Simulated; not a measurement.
# YAg2, HSE06: a self-consistent calculation at fixed positions

Program: an electronic-structure code (development build), plane waves with its own PAW datasets. The cell is a known structure type with other elements put in, at an estimated volume. It was generated, and needn't be a real material.

## Input

Lengths are in Å, energies in eV and positions fractional. Keys for the starting density, mixing and convergence are left out.

```yaml
crystal:
  lattice:
    - [4.576809, 0.0, 0.0]
    - [-2.288405, 3.963636, 0.0]
    - [0.0, 0.0, 3.392077]
  atoms:
    - { symbol: "Y", position: [0.0, 0.0, 0.0] }
    - { symbol: Ag, position: [0.3333, 0.6667, 0.5] }
    - { symbol: Ag, position: [0.6666, 0.3333, 0.5] }
kpoints:
  mp_grid: { grid: [3, 3, 4], shift: [0, 0, 0] }
magnetization:
  spin_polarized: false
scf:
  occupations: { method: fermi_dirac, width: 0.1004 }
hamiltonian:
  pseudopotentials: { kind: paw }
  xc: hse06
basis:
  ecutwfc: 420
```

## Result

The hybrid ran on the mesh above. Its free energy and density were then corrected to a 5×5×5 mesh, by adding the change that a PBE run showed between the two meshes.

- Free energy: -19039.3619 eV per cell, -6346.4540 eV per atom (its zero depends on the PAW datasets)
- Valence electrons: 49
- k-points at the start of the run: 12
- Spin: not polarised

Electrons near each atom are the smooth valence density's integral over a sphere (radii in Å: Y 1.40, Ag 1.40). The spheres may overlap, only waves up to 11 Å⁻¹ are summed, and the values aren't ionic charges.

| Atom | Electrons |
|---|---|
| Y 1 | 8.80 |
| Ag 2 | 18.30 |
| Ag 3 | 18.30 |

Long-wave Fourier components of the smooth valence density, as the integral over the cell of the density times exp(-iG·r), in electrons:

| h k l | d, Å | Re | Im |
|---|---|---|---|
| 0 1 0 | 3.964 | -8.08 | 0.00 |
| 1 0 0 | 3.964 | -8.09 | 0.00 |
| 1 -1 0 | 3.964 | -8.09 | 0.00 |
| 0 0 1 | 3.392 | -21.6 | 0.00 |
| 0 1 1 | 2.577 | 15.4 | 0.00 |
| 0 1 -1 | 2.577 | 15.4 | 0.00 |
| 1 0 1 | 2.577 | 15.4 | 0.00 |
| 1 0 -1 | 2.577 | 15.4 | 0.00 |
| 1 -1 1 | 2.577 | 15.4 | 0.00 |
| 1 -1 -1 | 2.577 | 15.4 | 0.00 |
| 1 -2 0 | 2.288 | 23.3 | 0.01 |
| 1 1 0 | 2.288 | 23.3 | 0.01 |
| 2 -1 0 | 2.288 | 23.3 | 0.01 |
| 0 2 0 | 1.982 | -5.46 | 0.00 |

This state isn't known to be the ground state.
